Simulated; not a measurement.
# Zr4P4, PBE: a self-consistent calculation at fixed positions

Program: an electronic-structure code (development build), plane waves with its own PAW datasets. The cell is strained, with displaced atoms. It was generated, and needn't be a real material.

## Input

Lengths are in Å, energies in eV and positions fractional. Keys for the starting density, mixing and convergence are left out.

```yaml
crystal:
  lattice:
    - [-2.654514, 2.625274, 5.290122]
    - [2.679901, -2.682628, 5.331493]
    - [2.652096, 2.638839, -0.007992]
  atoms:
    - { symbol: Zr, position: [0.004647, 0.988342, 0.001139] }
    - { symbol: Zr, position: [0.009108, 0.503159, 0.489659] }
    - { symbol: Zr, position: [0.490005, 0.002618, 0.496303] }
    - { symbol: Zr, position: [0.492636, 0.479814, 0.022927] }
    - { symbol: P, position: [0.235808, 0.235193, 0.991225] }
    - { symbol: P, position: [0.257864, 0.746077, 0.493664] }
    - { symbol: P, position: [0.741947, 0.255379, 0.499029] }
    - { symbol: P, position: [0.727017, 0.747815, 0.986056] }
kpoints:
  mp_grid: { grid: [3, 3, 5], shift: [0.0, 0.0, 0.5] }
magnetization:
  spin_polarized: false
scf:
  occupations: { method: gaussian, width: 0.0463 }
  lower_state_search: "off"
hamiltonian:
  pseudopotentials: { kind: paw }
  xc: pbe
basis:
  ecutwfc: 420
```

## Result

- Free energy: -19768.8559 eV per cell, -2471.1070 eV per atom (its zero depends on the PAW datasets)
- Energy extrapolated to zero smearing: -19768.8546 eV per cell
- Valence electrons: 68
- k-points at the start of the run: 23
- Spin: not polarised

Electrons near each atom are the smooth valence density's integral over a sphere (radii in Å: Zr 1.40, P 1.39). The spheres may overlap, only waves up to 11 Å⁻¹ are summed, and the values aren't ionic charges.

| Atom | Electrons |
|---|---|
| Zr 1 | 10.06 |
| Zr 2 | 10.03 |
| Zr 3 | 10.12 |
| Zr 4 | 10.12 |
| P 5 | 4.91 |
| P 6 | 4.89 |
| P 7 | 4.82 |
| P 8 | 4.77 |

Long-wave Fourier components of the smooth valence density, as its integral over the cell times exp(-iG·r), in electrons:

| h k l | d, Å | Re | Im |
|---|---|---|---|
| 0 1 0 | 6.172 | 0.14 | -0.48 |
| 1 0 0 | 6.108 | -0.62 | -1.97 |
| 1 1 0 | 5.311 | -0.01 | 1.03 |
| 1 -1 0 | 3.762 | -0.04 | -1.37 |
| 0 0 1 | 3.741 | -0.06 | -1.54 |
| 1 2 0 | 3.217 | -0.07 | -2.04 |
| 0 1 1 | 3.202 | 0.25 | 0.80 |
| 1 0 -1 | 3.200 | 0.41 | -0.33 |
| 0 1 -1 | 3.197 | 0.47 | -1.51 |
| 2 1 0 | 3.190 | -0.05 | 0.27 |
| 1 0 1 | 3.181 | -0.03 | 0.86 |
| 0 2 0 | 3.086 | 16.3 | 1.62 |
| 1 1 -1 | 3.065 | 16.1 | 1.22 |
| 2 0 0 | 3.054 | 16.4 | -0.67 |

This state isn't known to be the ground state.
